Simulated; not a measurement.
# Hg2, a composed functional: a self-consistent calculation at fixed positions

Program: an electronic-structure code (development build), plane waves with its own PAW datasets. The cell is strained, with displaced atoms. It was generated, and needn't be a real material.

## Input

Lengths are in Å, energies in eV and positions fractional. Keys for the starting density, mixing and convergence are left out.

```yaml
crystal:
  lattice:
    - [1.756977, 2.940586, -0.03898]
    - [-1.81385, 0.98403, 2.281044]
    - [3.497119, -1.979672, 2.184911]
  atoms:
    - { symbol: Hg, position: [0.922739, 0.122278, 0.979457] }
    - { symbol: Hg, position: [0.512548, 0.620048, 0.55678] }
kpoints:
  mp_grid: { grid: [4, 4, 3], shift: [0, 0, 0] }
magnetization:
  spin_polarized: false
scf:
  occupations: { method: fermi_dirac, width: 0.0161 }
hamiltonian:
  pseudopotentials: { kind: paw }
  xc: { preset: r2scan0, exx: 0.116 }
basis:
  ecutwfc: 500
```

## Result

The hybrid ran on the mesh above. Its free energy and density were then corrected to a 5×6×4 mesh, by adding the change that an r2SCAN run showed between the two meshes.

- Free energy: -27652.6120 eV per cell, -13826.3060 eV per atom (its zero depends on the PAW datasets)
- Valence electrons: 40
- k-points at the start of the run: 26
- Spin: not polarised

Electrons near each atom are the smooth valence density's integral over a sphere (radii in Å: Hg 1.40). The spheres may overlap, only waves up to 11 Å⁻¹ are summed, and the values aren't ionic charges.

| Atom | Electrons |
|---|---|
| Hg 1 | 18.66 |
| Hg 2 | 18.66 |

Long-wave Fourier components of the smooth valence density, as its integral over the cell times exp(-iG·r), in electrons:

| h k l | d, Å | Re | Im |
|---|---|---|---|
| 0 0 1 | 4.446 | 0.87 | 7.59 |
| 1 0 0 | 3.423 | -1.55 | 7.53 |
| 0 1 0 | 2.988 | -0.11 | -0.11 |
| 0 1 -1 | 2.803 | 18.2 | -13.8 |
| 1 0 1 | 2.721 | 19.8 | 1.77 |
| 1 0 -1 | 2.704 | 21.6 | 7.10 |
| 1 -1 0 | 2.290 | 10.3 | 14.9 |
| 0 1 1 | 2.248 | 11.5 | -13.7 |
| 0 0 2 | 2.223 | 15.6 | -3.62 |
| 1 1 0 | 2.215 | 14.7 | -9.20 |
| 1 -1 1 | 2.208 | -6.89 | 6.04 |
| 1 1 -1 | 2.132 | 0.24 | 0.51 |
| 0 1 -2 | 2.026 | -3.84 | -6.50 |
| 1 -1 -1 | 1.898 | -0.56 | 0.30 |

This state isn't known to be the ground state.
